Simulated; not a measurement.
# Zr3In3Tl3, PBEsol: a self-consistent calculation at fixed positions

Program: an electronic-structure code (development build), plane waves with its own PAW datasets. The cell is a known structure type with other elements put in, at an estimated volume. It was generated, and needn't be a real material.

## Input

Lengths are in Å, energies in eV and positions fractional. Keys for the starting density, mixing and convergence are left out.

```yaml
crystal:
  lattice:
    - [3.787447, 6.560051, 0.0]
    - [-3.787447, 6.560051, 0.0]
    - [0.0, 0.0, 3.953528]
  atoms:
    - { symbol: Zr, position: [0.59278, 0.40722, 0.5] }
    - { symbol: Zr, position: [0.40722, 0.0, 0.5] }
    - { symbol: Zr, position: [0.0, 0.59278, 0.5] }
    - { symbol: In, position: [0.2555, 0.7445, 0.0] }
    - { symbol: In, position: [0.7445, 0.0, 0.0] }
    - { symbol: In, position: [0.0, 0.2555, 0.0] }
    - { symbol: Tl, position: [0.0, 0.0, 0.5] }
    - { symbol: Tl, position: [0.3333, 0.3334, 0.0] }
    - { symbol: Tl, position: [0.6667, 0.6666, 0.0] }
kpoints:
  mp_grid: { grid: [3, 3, 5], shift: [0.0, 0.0, 0.0] }
magnetization:
  spin_polarized: false
scf:
  occupations: { method: fermi_dirac }
  lower_state_search: "off"
hamiltonian:
  pseudopotentials: { kind: paw }
  xc: pbesol
basis:
  ecutwfc: 420
```

## Result

- Free energy: -62848.1402 eV per cell, -6983.1267 eV per atom (its zero depends on the PAW datasets)
- Energy extrapolated to zero smearing: -62848.0542 eV per cell
- Valence electrons: 114
- k-points at the start of the run: 12
- Spin: not polarised

Electrons near each atom are the smooth valence density's integral over a sphere (radii in Å: Zr 1.40, In 1.40, Tl 1.40). The spheres may overlap, only waves up to 11 Å⁻¹ are summed, and the values aren't ionic charges.

| Atom | Electrons |
|---|---|
| Zr 1 | 9.94 |
| Zr 2 | 9.94 |
| Zr 3 | 9.94 |
| In 4 | 11.63 |
| In 5 | 11.63 |
| In 6 | 11.63 |
| Tl 7 | 11.72 |
| Tl 8 | 11.62 |
| Tl 9 | 11.62 |

Long-wave Fourier components of the smooth valence density, as its integral over the cell times exp(-iG·r), in electrons:

| h k l | d, Å | Re | Im |
|---|---|---|---|
| 1 1 0 | 6.560 | 3.76 | 0.00 |
| 1 0 0 | 6.560 | 3.76 | 0.00 |
| 0 1 0 | 6.560 | 3.75 | 0.00 |
| 0 0 1 | 3.954 | 13.5 | 0.00 |
| 2 1 0 | 3.787 | 6.60 | -3.62 |
| 1 2 0 | 3.787 | 6.60 | 3.62 |
| 1 -1 0 | 3.787 | 6.60 | 3.62 |
| 1 0 1 | 3.386 | -3.33 | 0.00 |
| 1 0 -1 | 3.386 | -3.33 | 0.00 |
| 1 1 1 | 3.386 | -3.33 | 0.00 |
| 1 1 -1 | 3.386 | -3.33 | 0.00 |
| 0 1 1 | 3.386 | -3.34 | 0.00 |
| 0 1 -1 | 3.386 | -3.34 | 0.00 |
| 2 2 0 | 3.280 | 3.49 | 0.00 |

This state isn't known to be the ground state.
